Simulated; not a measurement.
# Si2CsSr3, PBE: a self-consistent calculation at fixed positions

Program: an electronic-structure code (development build), plane waves with its own PAW datasets. The cell is a known structure type with other elements put in, then strained and with its atoms displaced. It was generated, and needn't be a real material.

## Input

Lengths are in Å, energies in eV and positions fractional. Keys for the starting density, mixing and convergence are left out.

```yaml
crystal:
  lattice:
    - [6.467585, 0.008916, -0.003552]
    - [-3.226071, 5.6488, -0.009609]
    - [-0.002293, -0.008486, 4.191829]
  atoms:
    - { symbol: Si, position: [0.340258, 0.665476, 0.014809] }
    - { symbol: Si, position: [0.701242, 0.353767, 0.981875] }
    - { symbol: Cs, position: [0.004752, 0.01686, 0.022606] }
    - { symbol: Sr, position: [0.517892, 0.016035, 0.477826] }
    - { symbol: Sr, position: [0.508178, 0.486158, 0.501042] }
    - { symbol: Sr, position: [0.006293, 0.51714, 0.454179] }
kpoints:
  mp_grid: { grid: [3, 3, 4], shift: [0.0, 0.5, 0.5] }
magnetization:
  spin_polarized: false
scf:
  occupations: { method: fermi_dirac }
  lower_state_search: "off"
hamiltonian:
  pseudopotentials: { kind: paw }
  xc: pbe
basis:
  ecutwfc: 420
```

## Result

- Free energy: -17569.9856 eV per cell, -2928.3309 eV per atom (its zero depends on the PAW datasets)
- Energy extrapolated to zero smearing: -17569.8769 eV per cell
- Valence electrons: 47
- k-points at the start of the run: 18
- Spin: not polarised

Electrons near each atom are the smooth valence density's integral over a sphere (radii in Å: Si 1.40, Cs 1.40, Sr 1.40). The spheres may overlap, only waves up to 11 Å⁻¹ are summed, and the values aren't ionic charges.

| Atom | Electrons |
|---|---|
| Si 1 | 3.41 |
| Si 2 | 3.53 |
| Cs 3 | 6.74 |
| Sr 4 | 8.35 |
| Sr 5 | 8.37 |
| Sr 6 | 8.44 |

Long-wave Fourier components of the smooth valence density, as its integral over the cell times exp(-iG·r), in electrons:

| h k l | d, Å | Re | Im |
|---|---|---|---|
| 0 1 0 | 5.653 | -4.84 | -1.09 |
| 1 0 0 | 5.621 | -3.92 | 1.12 |
| 1 -1 0 | 5.607 | -4.64 | -0.80 |
| 0 0 1 | 4.192 | -9.26 | -3.30 |
| 0 1 -1 | 3.374 | 6.81 | -0.06 |
| 1 0 -1 | 3.365 | 8.15 | 0.68 |
| 0 1 1 | 3.361 | 7.41 | 0.33 |
| 1 -1 1 | 3.359 | 7.44 | 3.06 |
| 1 -1 -1 | 3.356 | 6.94 | -0.36 |
| 1 0 1 | 3.356 | 7.53 | -1.85 |
| 1 1 0 | 3.260 | 1.43 | 0.99 |
| 1 -2 0 | 3.252 | 1.36 | 2.17 |
| 2 -1 0 | 3.234 | 1.31 | -0.24 |
| 0 2 0 | 2.827 | 14.5 | -1.46 |

This state isn't known to be the ground state.
